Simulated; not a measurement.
# Sb2In2, a composed functional: a self-consistent calculation at fixed positions

Program: an electronic-structure code (development build), plane waves with its own PAW datasets. The cell matches entry 1525500 of the Crystallography Open Database, at 0.972 times its volume per atom.

## Input

Lengths are in Å, energies in eV and positions fractional. Keys for the starting density, mixing and convergence are left out.

```yaml
crystal:
  lattice:
    - [5.65866551, 0.0, 0.0]
    - [0.0, 5.30698024, 0.0]
    - [0.0, 0.0, 3.03439994]
  atoms:
    - { symbol: Sb, position: [0.0, 0.5, 0.165] }
    - { symbol: Sb, position: [0.5, 0.0, 0.835] }
    - { symbol: In, position: [0.0, 0.0, 0.0] }
    - { symbol: In, position: [0.5, 0.5, 0.0] }
kpoints:
  mp_grid: { grid: [3, 4, 6], shift: [0.5, 0.5, 0.5] }
magnetization:
  spin_polarized: false
scf:
  occupations: { method: fermi_dirac }
  lower_state_search: "off"
hamiltonian:
  pseudopotentials: { kind: paw }
  xc:
    exchange: { pbe: { weight: 1.0, kappa: 1.288, mu: 0.2386 } }
    correlation: pbe
basis:
  ecutwfc: 420
```

## Result

- Free energy: -24256.5790 eV per cell, -6064.1447 eV per atom (its zero depends on the PAW datasets)
- Energy extrapolated to zero smearing: -24256.5367 eV per cell
- Valence electrons: 56
- k-points at the start of the run: 12
- Spin: not polarised

Electrons near each atom are the smooth valence density's integral over a sphere (radii in Å: Sb 1.40, In 1.40). The spheres may overlap, only waves up to 11 Å⁻¹ are summed, and the values aren't ionic charges.

| Atom | Electrons |
|---|---|
| Sb 1 | 13.30 |
| Sb 2 | 13.30 |
| In 3 | 11.66 |
| In 4 | 11.66 |

Long-wave Fourier components of the smooth valence density, as its integral over the cell times exp(-iG·r), in electrons:

| h k l | d, Å | Re | Im |
|---|---|---|---|
| 1 1 0 | 3.871 | -3.08 | 0.00 |
| 1 -1 0 | 3.871 | -3.08 | 0.00 |
| 0 0 1 | 3.034 | 24.4 | 0.00 |
| 2 0 0 | 2.829 | 31.2 | 0.00 |
| 1 0 1 | 2.674 | 0.00 | -13.8 |
| 1 0 -1 | 2.674 | 0.00 | 13.8 |
| 0 2 0 | 2.654 | 29.3 | 0.00 |
| 0 1 1 | 2.634 | 0.00 | 13.6 |
| 0 1 -1 | 2.634 | 0.00 | -13.6 |
| 1 1 1 | 2.388 | 4.68 | 0.00 |
| 1 1 -1 | 2.388 | 4.68 | 0.00 |
| 1 -1 1 | 2.388 | 4.68 | 0.00 |
| 1 -1 -1 | 2.388 | 4.68 | 0.00 |
| 2 0 1 | 2.069 | 16.2 | 0.00 |

This state isn't known to be the ground state.
